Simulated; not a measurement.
# Ti2O4, PBEsol with spin-orbit coupling: a self-consistent calculation at fixed positions

Program: an electronic-structure code (development build), plane waves with its own PAW datasets. The cell is strained, with displaced atoms. It was generated, and needn't be a real material.

## Input

Lengths are in Å, energies in eV and positions fractional. Keys for the starting density, mixing and convergence are left out.

```yaml
crystal:
  lattice:
    - [-1.7326907, 1.87518928, 4.65630278]
    - [1.8999132, -1.85318536, 4.71402373]
    - [1.80690075, 1.92739541, -4.64755675]
  atoms:
    - { symbol: Ti, position: [0.01016029, 0.00421763, 0.01582706], spin: 1, spin_axis: [0.33799, 0.36053, -0.86936] }
    - { symbol: Ti, position: [0.75654114, 0.2689315, 0.51745626], spin: 1, spin_axis: [0.33799, 0.36053, -0.86936] }
    - { symbol: O, position: [0.15680125, 0.1647295, 0.97050729] }
    - { symbol: O, position: [0.92970214, 0.4335099, 0.51310428] }
    - { symbol: O, position: [0.56718565, 0.05654516, 0.4737197] }
    - { symbol: O, position: [0.83540764, 0.81391822, 0.99969283] }
kpoints:
  mp_grid: { grid: [5, 5, 7], shift: [0.5, 0.0, 0.0] }
magnetization:
  noncollinear: true
  spin_orbit: true
scf:
  occupations: { method: fermi_dirac }
hamiltonian:
  pseudopotentials: { kind: paw_fr }
  xc: pbesol
basis:
  ecutwfc: 420
```

## Result

- Free energy: -7193.4313 eV per cell, -1198.9052 eV per atom (its zero depends on the PAW datasets)
- Energy extrapolated to zero smearing: -7193.4313 eV per cell
- Valence electrons: 48
- k-points at the start of the run: 175
- Spin: spinor wavefunctions, with every site's spin moment under 0.01 μB

Electrons near each atom are the smooth valence density's integral over a sphere (radii in Å: Ti 1.40, O 0.95). The spheres may overlap, only waves up to 11 Å⁻¹ are summed, and the values aren't ionic charges.

| Atom | Electrons |
|---|---|
| Ti 1 | 13.49 |
| Ti 2 | 13.56 |
| O 3 | 5.91 |
| O 4 | 6.02 |
| O 5 | 5.89 |
| O 6 | 5.99 |

Long-wave Fourier components of the smooth valence density, as its integral over the cell times exp(-iG·r), in electrons:

| h k l | d, Å | Re | Im |
|---|---|---|---|
| 1 1 -1 | 4.683 | -0.02 | 0.53 |
| 1 0 0 | 3.526 | 13.5 | 11.8 |
| 0 1 -1 | 3.517 | 11.7 | 13.3 |
| 0 1 0 | 3.486 | 11.6 | -11.5 |
| 1 0 -1 | 3.402 | 12.6 | -13.0 |
| 0 0 1 | 2.706 | 0.01 | 0.48 |
| 1 -1 0 | 2.601 | -0.02 | -0.90 |
| 1 2 -1 | 2.430 | -0.37 | -2.18 |
| 2 1 -1 | 2.417 | -2.34 | 1.09 |
| 1 2 -2 | 2.408 | -1.75 | 2.36 |
| 1 1 0 | 2.373 | 2.69 | -2.06 |
| 2 1 -2 | 2.346 | -1.89 | -0.86 |
| 2 2 -2 | 2.341 | 6.85 | -0.46 |
| 1 1 -2 | 2.314 | 3.07 | 1.59 |

This state isn't known to be the ground state.
